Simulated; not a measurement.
# TePbCu3O7PrBa2, PBE: a self-consistent calculation at fixed positions

Program: an electronic-structure code (development build), plane waves with its own PAW datasets. The cell is a stack of two films. It was generated, and needn't be a real material.

## Input

Lengths are in Å, energies in eV and positions fractional. Keys for the starting density, mixing and convergence are left out.

```yaml
crystal:
  lattice:
    - [4.293379, -0.003667, -0.001306]
    - [1.161076, 4.005394, -0.001827]
    - [-0.004735, -0.005712, 15.568454]
  atoms:
    - { symbol: Te, position: [0.654245, 0.935749, 0.065714] }
    - { symbol: Pb, position: [0.279272, 0.614044, 0.199259] }
    - { symbol: Cu, position: [0.612134, 0.955566, 0.924741] }
    - { symbol: O, position: [0.605143, 0.504282, 0.923122] }
    - { symbol: O, position: [0.098774, 0.999547, 0.48737] }
    - { symbol: O, position: [0.092675, 0.975695, 0.652862] }
    - { symbol: O, position: [0.622414, 0.4857, 0.476139] }
    - { symbol: O, position: [0.586677, 0.481029, 0.669135] }
    - { symbol: Pr, position: [0.085555, 0.476591, 0.57739] }
    - { symbol: Ba, position: [0.085407, 0.513432, 0.363717] }
    - { symbol: Ba, position: [0.110612, 0.537493, 0.792982] }
    - { symbol: Cu, position: [0.595597, 0.992839, 0.460628] }
    - { symbol: Cu, position: [0.598747, 0.011204, 0.676656] }
    - { symbol: O, position: [0.611891, 0.99389, 0.338598] }
    - { symbol: O, position: [0.580745, 0.965434, 0.808272] }
kpoints:
  mp_grid: { grid: [5, 5, 2], shift: [0.5, 0.5, 0.5] }
magnetization:
  spin_polarized: false
scf:
  occupations: { method: fermi_dirac }
  lower_state_search: "off"
hamiltonian:
  pseudopotentials: { kind: paw }
  xc: pbe
basis:
  ecutwfc: 420
```

## Result

- Free energy: -61566.1313 eV per cell, -4104.4088 eV per atom (its zero depends on the PAW datasets)
- Energy extrapolated to zero smearing: -61565.8794 eV per cell
- Valence electrons: 162
- k-points at the start of the run: 25
- Spin: not polarised

Electrons near each atom are the smooth valence density's integral over a sphere (radii in Å: Te 1.40, Pb 1.40, Cu 1.40, O 0.95, Pr 1.40, Ba 1.40). The spheres may overlap, only waves up to 11 Å⁻¹ are summed, and the values aren't ionic charges.

| Atom | Electrons |
|---|---|
| Te 1 | 14.14 |
| Pb 2 | 11.92 |
| Cu 3 | 19.31 |
| O 4 | 5.48 |
| O 5 | 5.56 |
| O 6 | 5.59 |
| O 7 | 5.57 |
| O 8 | 5.58 |
| Pr 9 | 10.40 |
| Ba 10 | 7.55 |
| Ba 11 | 7.45 |
| Cu 12 | 18.84 |
| Cu 13 | 18.72 |
| O 14 | 5.56 |
| O 15 | 5.67 |

Long-wave Fourier components of the smooth valence density, as its integral over the cell times exp(-iG·r), in electrons:

| h k l | d, Å | Re | Im |
|---|---|---|---|
| 0 0 1 | 15.568 | -19.9 | 21.4 |
| 0 0 2 | 7.784 | 16.1 | 0.16 |
| 0 0 3 | 5.189 | 3.68 | -3.04 |
| 1 0 0 | 4.125 | -44.1 | 28.6 |
| 0 1 0 | 4.006 | 38.1 | 16.5 |
| 1 0 -1 | 3.987 | 3.06 | 17.2 |
| 1 0 1 | 3.987 | -23.9 | -0.93 |
| 0 0 4 | 3.892 | -5.50 | 36.2 |
| 0 1 -1 | 3.881 | -4.31 | -1.85 |
| 0 1 1 | 3.879 | 6.39 | 24.6 |
| 1 0 -2 | 3.645 | 1.31 | 30.3 |
| 1 0 2 | 3.644 | -20.3 | 11.0 |
| 0 1 -2 | 3.563 | 18.5 | -5.80 |
| 0 1 2 | 3.561 | 17.4 | 4.39 |

This state isn't known to be the ground state.
